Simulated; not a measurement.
# Dy2P2Se2, revPBE0: a self-consistent calculation at fixed positions

Program: an electronic-structure code (development build), plane waves with its own PAW datasets. The cell is a known structure type with other elements put in, at an estimated volume. It was generated, and needn't be a real material.

## Input

Lengths are in Å, energies in eV and positions fractional. Keys for the starting density, mixing and convergence are left out.

```yaml
crystal:
  lattice:
    - [0.0, 0.0, 5.179537]
    - [3.719469, 0.0, 0.0]
    - [1.859734, 6.62349, -2.589769]
  atoms:
    - { symbol: Dy, position: [0.6188, 0.8812, 0.2376], spin: 5.0 }
    - { symbol: Dy, position: [0.3812, 0.1188, 0.7624], spin: 5.0 }
    - { symbol: P, position: [0.221, 0.5, 0.0] }
    - { symbol: P, position: [0.779, 0.5, 0.0] }
    - { symbol: Se, position: [0.211, 0.789, 0.422] }
    - { symbol: Se, position: [0.789, 0.211, 0.578] }
kpoints:
  mp_grid: { grid: [2, 3, 2], shift: [0, 0, 0] }
magnetization:
  spin_polarized: true
scf:
  occupations: { method: fermi_dirac }
hamiltonian:
  pseudopotentials: { kind: paw }
  xc: revpbe0
total_charge: 2
basis:
  ecutwfc: 420
```

## Result

The hybrid ran on the mesh above. Its free energy and density were then corrected to a 4×5×3 mesh, by adding the change that a revPBE run showed between the two meshes.

- Free energy: -33712.0535 eV per cell, -5618.6756 eV per atom (its zero depends on the PAW datasets)
- Valence electrons: 80
- Spin: collinear
- Total spin moment of the cell: about 12.1 μB

Electrons near each atom are the smooth valence density's integral over a sphere (radii in Å: Dy 1.40, P 1.39, Se 1.40). The spheres may overlap, only waves up to 11 Å⁻¹ are summed, and the values aren't ionic charges. The spin moments are the program's own, from other spheres that don't overlap.

| Atom | Electrons | Spin moment, μB |
|---|---|---|
| Dy 1 | 17.61 | 5.10 |
| Dy 2 | 17.61 | 5.10 |
| P 3 | 4.31 | 0.19 |
| P 4 | 4.31 | 0.19 |
| Se 5 | 14.75 | 0.35 |
| Se 6 | 14.75 | 0.35 |

Long-wave Fourier components of the smooth valence density, as its integral over the cell times exp(-iG·r), in electrons:

| h k l | d, Å | Re | Im |
|---|---|---|---|
| 0 0 1 | 6.623 | -14.9 | 0.00 |
| 1 0 0 | 4.824 | -15.8 | 0.00 |
| 1 0 -1 | 4.824 | -15.8 | 0.00 |
| 0 1 1 | 3.581 | 21.7 | 0.00 |
| 0 1 0 | 3.581 | 21.7 | 0.00 |
| 1 0 1 | 3.360 | 1.79 | 0.00 |
| 1 0 -2 | 3.360 | 1.78 | 0.00 |
| 0 0 2 | 3.312 | -9.18 | 0.00 |
| 1 -1 -1 | 3.021 | -3.80 | 0.00 |
| 1 1 0 | 3.021 | -3.78 | 0.00 |
| 0 1 2 | 2.845 | -31.8 | 0.00 |
| 0 1 -1 | 2.845 | -31.8 | 0.00 |
| 1 -1 -2 | 2.749 | -20.3 | 0.00 |
| 1 1 1 | 2.749 | -20.3 | 0.00 |

This state isn't known to be the ground state. A hybrid can settle in a wrong state on a partly filled d or f shell, so these values are doubtful.
